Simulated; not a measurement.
# Mn2Br5ICs2, a composed functional: a self-consistent calculation at fixed positions

Program: an electronic-structure code (development build), plane waves with its own PAW datasets. The cell is a crystal's, with a point defect. It was generated, and needn't be a real material.

## Input

Lengths are in Å, energies in eV and positions fractional. Keys for the starting density, mixing and convergence are left out.

```yaml
crystal:
  lattice:
    - [3.871219, 6.565638, 0.031127]
    - [-3.851718, 6.554379, 0.044394]
    - [-0.011353, 0.037312, 6.541953]
  atoms:
    - { symbol: Mn, position: [0.002772, 0.00572, 0.010741] }
    - { symbol: Mn, position: [0.001199, 0.998863, 0.484127] }
    - { symbol: Br, position: [0.162421, 0.156297, 0.240167] }
    - { symbol: Br, position: [0.850234, 0.303735, 0.74526] }
    - { symbol: Br, position: [0.689176, 0.159273, 0.240477] }
    - { symbol: Br, position: [0.832947, 0.856627, 0.749616] }
    - { symbol: Br, position: [0.167869, 0.695045, 0.243229] }
    - { symbol: I, position: [0.307777, 0.859757, 0.760605] }
    - { symbol: Cs, position: [0.340321, 0.322687, 0.749459] }
    - { symbol: Cs, position: [0.665657, 0.660004, 0.244302] }
kpoints:
  mp_grid: { grid: [3, 3, 3], shift: [0.0, 0.5, 0.5] }
magnetization:
  spin_polarized: false
scf:
  occupations: { method: gaussian, width: 0.1871 }
  lower_state_search: "off"
hamiltonian:
  pseudopotentials: { kind: paw }
  xc: { exchange: r2scan, correlation: pbesol }
basis:
  ecutwfc: 500
```

## Result

- Free energy: -40750.5574 eV per cell, -4075.0557 eV per atom (its zero depends on the PAW datasets)
- Energy extrapolated to zero smearing: -40750.4992 eV per cell
- Valence electrons: 100
- k-points at the start of the run: 14
- Spin: not polarised

Electrons near each atom are the smooth valence density's integral over a sphere (radii in Å: Mn 1.40, Br 1.40, I 1.40, Cs 1.40). The spheres may overlap, only waves up to 11 Å⁻¹ are summed, and the values aren't ionic charges.

| Atom | Electrons |
|---|---|
| Mn 1 | 14.23 |
| Mn 2 | 14.11 |
| Br 3 | 6.16 |
| Br 4 | 6.15 |
| Br 5 | 6.15 |
| Br 6 | 6.13 |
| Br 7 | 6.16 |
| I 8 | 15.20 |
| Cs 9 | 6.69 |
| Cs 10 | 6.68 |

Long-wave Fourier components of the smooth valence density, as its integral over the cell times exp(-iG·r), in electrons:

| h k l | d, Å | Re | Im |
|---|---|---|---|
| 1 0 0 | 6.664 | 25.1 | -9.09 |
| 0 1 0 | 6.647 | 36.4 | 5.61 |
| 1 1 0 | 6.560 | 33.9 | -9.50 |
| 0 0 1 | 6.542 | 2.04 | 6.92 |
| 0 1 1 | 4.683 | -2.92 | 4.81 |
| 1 0 1 | 4.675 | 9.31 | -5.94 |
| 1 0 -1 | 4.662 | -9.93 | 3.78 |
| 1 1 1 | 4.659 | 5.36 | -0.24 |
| 0 1 -1 | 4.642 | 4.53 | -4.48 |
| 1 1 -1 | 4.606 | -4.41 | -2.56 |
| 1 -1 0 | 3.861 | 16.7 | -2.85 |
| 2 1 0 | 3.810 | 15.9 | -2.52 |
| 1 2 0 | 3.800 | 32.1 | -1.51 |
| 2 0 0 | 3.332 | 1.79 | 4.68 |

This state isn't known to be the ground state.
